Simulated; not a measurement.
# Au3Pb2P4, a composed functional: a self-consistent calculation at fixed positions

Program: an electronic-structure code (development build), plane waves with its own PAW datasets. The cell is a crystal's, with a point defect. It was generated, and needn't be a real material.

## Input

Lengths are in Å, energies in eV and positions fractional. Keys for the starting density, mixing and convergence are left out.

```yaml
crystal:
  lattice:
    - [3.21432, -0.01212, 0.004893]
    - [1.628453, -5.606464, -0.00466]
    - [-0.016962, -0.014023, -10.949817]
  atoms:
    - { symbol: Au, position: [0.20619, 0.577806, 0.752645] }
    - { symbol: Au, position: [0.776935, 0.426908, 0.258349] }
    - { symbol: Au, position: [0.986024, 0.009426, 0.993609] }
    - { symbol: Pb, position: [0.468848, 0.063252, 0.751801] }
    - { symbol: Pb, position: [0.477895, 0.932032, 0.251894] }
    - { symbol: P, position: [0.242178, 0.597098, 0.957002] }
    - { symbol: P, position: [0.844768, 0.387799, 0.455003] }
    - { symbol: P, position: [0.753609, 0.393879, 0.038123] }
    - { symbol: P, position: [0.2256, 0.585134, 0.538018] }
kpoints:
  mp_grid: { grid: [4, 2, 1], shift: [0, 0, 0] }
magnetization:
  spin_polarized: false
scf:
  occupations: { method: fermi_dirac }
hamiltonian:
  pseudopotentials: { kind: paw }
  xc: { preset: r2scan0, exx: 0.084 }
basis:
  ecutwfc: 500
```

## Result

The hybrid ran on the mesh above. Its free energy and density were then corrected to a 6×3×2 mesh, by adding the change that an r2SCAN run showed between the two meshes.

- Free energy: -66363.2028 eV per cell, -7373.6892 eV per atom (its zero depends on the PAW datasets)
- Valence electrons: 105
- k-points at the start of the run: 6
- Spin: not polarised

Electrons near each atom are the smooth valence density's integral over a sphere (radii in Å: Au 1.40, Pb 1.40, P 1.39). The spheres may overlap, only waves up to 11 Å⁻¹ are summed, and the values aren't ionic charges.

| Atom | Electrons |
|---|---|
| Au 1 | 18.11 |
| Au 2 | 18.14 |
| Au 3 | 18.12 |
| Pb 4 | 11.96 |
| Pb 5 | 11.95 |
| P 6 | 5.34 |
| P 7 | 5.13 |
| P 8 | 5.33 |
| P 9 | 4.88 |

Long-wave Fourier components of the smooth valence density, as its integral over the cell times exp(-iG·r), in electrons:

| h k l | d, Å | Re | Im |
|---|---|---|---|
| 0 0 1 | 10.950 | 17.5 | 0.70 |
| 0 1 0 | 5.600 | -3.92 | -0.90 |
| 0 0 2 | 5.475 | -26.0 | 4.54 |
| 0 1 1 | 4.991 | 8.56 | 0.59 |
| 0 1 -1 | 4.981 | 24.0 | -1.17 |
| 0 1 2 | 3.920 | 15.0 | -2.33 |
| 0 1 -2 | 3.910 | 14.0 | -1.47 |
| 0 0 3 | 3.650 | 14.9 | 1.39 |
| 1 1 0 | 3.096 | 7.15 | -2.05 |
| 1 0 0 | 3.083 | 3.71 | -1.53 |
| 0 1 3 | 3.061 | 12.6 | -0.48 |
| 0 1 -3 | 3.054 | 8.65 | -2.84 |
| 1 1 -1 | 2.981 | 42.1 | 2.64 |
| 1 1 1 | 2.977 | -17.0 | 0.05 |

This state isn't known to be the ground state.
